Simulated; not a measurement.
# Nb4O5FK, r2SCAN: a self-consistent calculation at fixed positions

Program: an electronic-structure code (development build), plane waves with its own PAW datasets. The cell is a slab in vacuum. It was generated, and needn't be a real material.

## Input

Lengths are in Å, energies in eV and positions fractional. Keys for the starting density, mixing and convergence are left out.

```yaml
crystal:
  lattice:
    - [8.304928, 0.0, 0.0]
    - [0.138419, -4.044976, 0.0]
    - [0.0, 0.0, 19.14793159]
  atoms:
    - { symbol: Nb, position: [0.999149, 0.9851, 0.44905131] }
    - { symbol: Nb, position: [0.024857, 0.549742, 0.55096675] }
    - { symbol: O, position: [0.003054, 0.034326, 0.55282007] }
    - { symbol: Nb, position: [0.235907, 0.515092, 0.45685059] }
    - { symbol: Nb, position: [0.777816, 0.53069, 0.44839763] }
    - { symbol: F, position: [0.511434, 0.507049, 0.44557376] }
    - { symbol: O, position: [0.30264, 0.491274, 0.55290536] }
    - { symbol: O, position: [0.249702, 0.044598, 0.44391218] }
    - { symbol: O, position: [0.787725, 0.532087, 0.55608782] }
    - { symbol: O, position: [0.759658, 0.026041, 0.45136532] }
    - { symbol: K, position: [0.506369, 0.982182, 0.54801898] }
kpoints:
  mp_grid: { grid: [2, 5, 1], shift: [0.5, 0.5, 0.0] }
magnetization:
  spin_polarized: false
scf:
  occupations: { method: fermi_dirac }
  lower_state_search: "off"
hamiltonian:
  pseudopotentials: { kind: paw }
  xc: r2scan
efield:
  axis: 3
  dipole_correction: true
basis:
  ecutwfc: 500
```

## Result

- Free energy: -23455.2785 eV per cell, -2132.2980 eV per atom (its zero depends on the PAW datasets)
- Energy extrapolated to zero smearing: -23455.2304 eV per cell
- Valence electrons: 98
- k-points at the start of the run: 5
- Spin: not polarised

Electrons near each atom are the smooth valence density's integral over a sphere (radii in Å: Nb 1.40, O 0.95, F 0.96, K 1.40). The spheres may overlap, only waves up to 11 Å⁻¹ are summed, and the values aren't ionic charges.

| Atom | Electrons |
|---|---|
| Nb 1 | 11.97 |
| Nb 2 | 11.91 |
| O 3 | 5.83 |
| Nb 4 | 11.90 |
| Nb 5 | 11.59 |
| F 6 | 6.73 |
| O 7 | 5.68 |
| O 8 | 5.81 |
| O 9 | 5.69 |
| O 10 | 5.84 |
| K 11 | 7.86 |

Long-wave Fourier components of the smooth valence density, as the integral over the cell of the density times exp(-iG·r), in electrons:

| h k l | d, Å | Re | Im |
|---|---|---|---|
| 0 0 1 | 19.148 | -91.8 | -5.08 |
| 0 0 2 | 9.574 | 74.5 | 9.13 |
| 1 0 0 | 8.300 | 17.2 | -1.04 |
| 1 0 1 | 7.615 | -15.2 | 1.58 |
| 1 0 -1 | 7.615 | -16.7 | 0.62 |
| 0 0 3 | 6.383 | -50.0 | -11.6 |
| 1 0 2 | 6.271 | 11.4 | -2.27 |
| 1 0 -2 | 6.271 | 14.1 | -0.22 |
| 1 0 3 | 5.060 | -6.61 | 2.96 |
| 1 0 -3 | 5.060 | -10.0 | -0.16 |
| 0 0 4 | 4.787 | 23.0 | 12.3 |
| 2 0 0 | 4.150 | -0.76 | 3.63 |
| 1 0 4 | 4.147 | 1.99 | -3.35 |
| 1 0 -4 | 4.147 | 5.57 | 0.36 |

This state isn't known to be the ground state.
